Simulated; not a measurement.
# Zn2Pr2, PBE: a self-consistent calculation at fixed positions

Program: an electronic-structure code (development build), plane waves with its own PAW datasets. The cell matches entry 1538771 of the Crystallography Open Database, at 1.021 times its volume per atom.

## Input

Lengths are in Å, energies in eV and positions fractional. Keys for the starting density, mixing and convergence are left out.

```yaml
crystal:
  lattice:
    - [3.70971344, 0.0, 3.70971344]
    - [0.0, 3.70971344, 0.0]
    - [3.70971344, 0.0, -3.70971344]
  atoms:
    - { symbol: Zn, position: [0.0, 0.5, 0.5], spin: 0.0 }
    - { symbol: Zn, position: [0.5, 0.5, 0.0], spin: 0.0 }
    - { symbol: Pr, position: [0.0, 0.0, 0.0], spin: 2.0 }
    - { symbol: Pr, position: [0.5, 0.0, 0.5], spin: 2.0 }
kpoints:
  mp_grid: { grid: [4, 5, 4], shift: [0.0, 0.0, 0.0] }
magnetization:
  spin_polarized: true
scf:
  occupations: { method: methfessel_paxton, width: 0.2828 }
hamiltonian:
  pseudopotentials: { kind: paw }
  xc: pbe
basis:
  ecutwfc: 420
```

## Result

- Free energy: -20508.1873 eV per cell, -5127.0468 eV per atom (its zero depends on the PAW datasets)
- Energy extrapolated to zero smearing: -20508.1624 eV per cell
- Valence electrons: 50
- k-points at the start of the run: 42 (the crystal's symmetry wasn't imposed)
- Spin: collinear
- Total spin moment of the cell: about 5.4 μB

Electrons near each atom are the smooth valence density's integral over a sphere (radii in Å: Zn 1.40, Pr 1.40). The spheres may overlap, only waves up to 11 Å⁻¹ are summed, and the values aren't ionic charges. The spin moments are the program's own, from other spheres that don't overlap.

| Atom | Electrons | Spin moment, μB |
|---|---|---|
| Zn 1 | 11.23 | 0.06 |
| Zn 2 | 11.23 | 0.06 |
| Pr 3 | 10.48 | 2.34 |
| Pr 4 | 10.48 | 2.34 |

Long-wave Fourier components of the smooth valence density, as its integral over the cell times exp(-iG·r), in electrons:

| h k l | d, Å | Re | Im |
|---|---|---|---|
| 0 1 0 | 3.710 | -4.32 | 0.00 |
| 1 0 1 | 3.710 | -4.30 | 0.00 |
| 1 0 -1 | 3.710 | -4.30 | 0.00 |
| 0 0 2 | 2.623 | 24.6 | 0.00 |
| 1 1 1 | 2.623 | 24.6 | 0.00 |
| 1 1 -1 | 2.623 | 24.6 | 0.00 |
| 1 -1 1 | 2.623 | 24.6 | 0.00 |
| 1 -1 -1 | 2.623 | 24.6 | 0.00 |
| 2 0 0 | 2.623 | 24.6 | 0.00 |
| 0 1 2 | 2.142 | -7.20 | 0.00 |
| 0 1 -2 | 2.142 | -7.20 | 0.00 |
| 2 1 0 | 2.142 | -7.21 | 0.00 |
| 2 -1 0 | 2.142 | -7.21 | 0.00 |
| 0 2 0 | 1.855 | 15.8 | 0.00 |

This state isn't known to be the ground state. An open f shell has many self-consistent states, and a run often ends in a higher one.
